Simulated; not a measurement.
# B4Hg4O, r2SCAN: a self-consistent calculation at fixed positions

Program: an electronic-structure code (development build), plane waves with its own PAW datasets. The cell is a crystal's, with a point defect. It was generated, and needn't be a real material.

## Input

Lengths are in Å, energies in eV and positions fractional. Keys for the starting density, mixing and convergence are left out.

```yaml
crystal:
  lattice:
    - [6.267175, 3.230095, -0.078139]
    - [0.025747, 6.408696, 0.23753]
    - [-0.098452, 0.118765, 3.282152]
  atoms:
    - { symbol: B, position: [0.990853, 0.007306, 0.023394] }
    - { symbol: B, position: [0.001108, 0.495431, 0.004743] }
    - { symbol: B, position: [0.501534, 0.24635, 0.986412] }
    - { symbol: B, position: [0.503552, 0.749859, 0.98825] }
    - { symbol: Hg, position: [0.254555, 0.131885, 0.514329] }
    - { symbol: Hg, position: [0.246034, 0.631324, 0.498863] }
    - { symbol: Hg, position: [0.748722, 0.363065, 0.492613] }
    - { symbol: Hg, position: [0.745432, 0.881973, 0.495533] }
    - { symbol: O, position: [0.048119, 0.478051, 0.521302] }
kpoints:
  mp_grid: { grid: [3, 3, 6], shift: [0.5, 0.0, 0.0] }
magnetization:
  spin_polarized: false
scf:
  occupations: { method: gaussian, width: 0.0754 }
  lower_state_search: "off"
hamiltonian:
  pseudopotentials: { kind: paw }
  xc: r2scan
basis:
  ecutwfc: 500
```

## Result

- Free energy: -56488.2293 eV per cell, -6276.4699 eV per atom (its zero depends on the PAW datasets)
- Energy extrapolated to zero smearing: -56488.2218 eV per cell
- Valence electrons: 98
- k-points at the start of the run: 28
- Spin: not polarised

Electrons near each atom are the smooth valence density's integral over a sphere (radii in Å: B 1.15, Hg 1.40, O 0.95). The spheres may overlap, only waves up to 11 Å⁻¹ are summed, and the values aren't ionic charges.

| Atom | Electrons |
|---|---|
| B 1 | 2.20 |
| B 2 | 2.70 |
| B 3 | 2.20 |
| B 4 | 2.15 |
| Hg 5 | 18.76 |
| Hg 6 | 18.73 |
| Hg 7 | 18.60 |
| Hg 8 | 18.62 |
| O 9 | 5.88 |

Long-wave Fourier components of the smooth valence density, as its integral over the cell times exp(-iG·r), in electrons:

| h k l | d, Å | Re | Im |
|---|---|---|---|
| 1 0 0 | 6.245 | 4.48 | -1.41 |
| 1 1 0 | 5.719 | -4.86 | 2.81 |
| 0 1 0 | 5.666 | -3.80 | -2.36 |
| 2 1 0 | 3.508 | -3.71 | 3.90 |
| 1 -1 0 | 3.471 | -6.01 | 3.01 |
| 0 0 1 | 3.271 | -52.2 | 0.68 |
| 1 2 0 | 3.198 | -42.3 | 0.87 |
| 2 0 0 | 3.123 | -42.6 | -3.22 |
| 1 0 -1 | 2.974 | -5.71 | 1.23 |
| 0 1 1 | 2.954 | 4.05 | 1.71 |
| 1 1 1 | 2.886 | 4.28 | -3.90 |
| 2 2 0 | 2.860 | 7.68 | -1.21 |
| 0 2 0 | 2.833 | 1.27 | 0.95 |
| 1 0 1 | 2.826 | -1.40 | 1.45 |

This state isn't known to be the ground state.
